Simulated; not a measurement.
# SeO2Gd2, HSE06: a self-consistent calculation at fixed positions

Program: an electronic-structure code (development build), plane waves with its own PAW datasets. The cell is strained, with displaced atoms. It was generated, and needn't be a real material.

## Input

Lengths are in Å, energies in eV and positions fractional. Keys for the starting density, mixing and convergence are left out.

```yaml
crystal:
  lattice:
    - [3.846209, 0.030935, -0.001961]
    - [-1.896314, 3.33707, -0.005675]
    - [-0.00347, -0.0136, 6.86611]
  atoms:
    - { symbol: Se, position: [0.013332, 0.997136, 0.998077] }
    - { symbol: O, position: [0.336175, 0.670843, 0.609674] }
    - { symbol: O, position: [0.650075, 0.325712, 0.385006] }
    - { symbol: Gd, position: [0.28217, 0.689015, 0.2876], spin: 7.0 }
    - { symbol: Gd, position: [0.66559, 0.316646, 0.712748], spin: 7.0 }
kpoints:
  mp_grid: { grid: [2, 2, 1], shift: [0, 0, 0] }
magnetization:
  spin_polarized: true
scf:
  occupations: { method: fermi_dirac }
hamiltonian:
  pseudopotentials: { kind: paw }
  xc: hse06
basis:
  ecutwfc: 420
```

## Result

The hybrid ran on the mesh above. Its free energy and density were then corrected to a 5×5×3 mesh, by adding the change that a PBE run showed between the two meshes.

- Free energy: -25285.3265 eV per cell, -5057.0653 eV per atom (its zero depends on the PAW datasets)
- Valence electrons: 64
- k-points at the start of the run: 4
- Spin: collinear
- Total spin moment of the cell: about 14.0 μB

Electrons near each atom are the smooth valence density's integral over a sphere (radii in Å: Se 1.40, O 0.95, Gd 1.40). The spheres may overlap, only waves up to 11 Å⁻¹ are summed, and the values aren't ionic charges. The spin moments are the program's own, from other spheres that don't overlap.

| Atom | Electrons | Spin moment, μB |
|---|---|---|
| Se 1 | 15.27 | -0.02 |
| O 2 | 5.76 | -0.03 |
| O 3 | 5.77 | -0.03 |
| Gd 4 | 15.80 | 6.84 |
| Gd 5 | 15.73 | 6.86 |

Long-wave Fourier components of the smooth valence density, as its integral over the cell times exp(-iG·r), in electrons:

| h k l | d, Å | Re | Im |
|---|---|---|---|
| 0 0 1 | 6.866 | -1.27 | 0.04 |
| 0 0 2 | 3.433 | -7.07 | 0.39 |
| 1 0 0 | 3.359 | -1.81 | -2.56 |
| 0 1 0 | 3.352 | -1.79 | 0.33 |
| 1 -1 0 | 3.313 | -9.11 | -4.27 |
| 1 0 -1 | 3.021 | 30.4 | 2.32 |
| 0 1 -1 | 3.017 | 2.84 | 0.30 |
| 1 0 1 | 3.014 | 2.89 | -3.06 |
| 0 1 1 | 3.008 | 29.6 | -0.11 |
| 1 -1 1 | 2.985 | 26.2 | 2.06 |
| 1 -1 -1 | 2.983 | 9.14 | -3.05 |
| 1 0 -2 | 2.404 | 13.1 | -1.21 |
| 0 1 -2 | 2.403 | 14.7 | -0.09 |
| 1 0 2 | 2.398 | 14.4 | 0.91 |

This state isn't known to be the ground state.
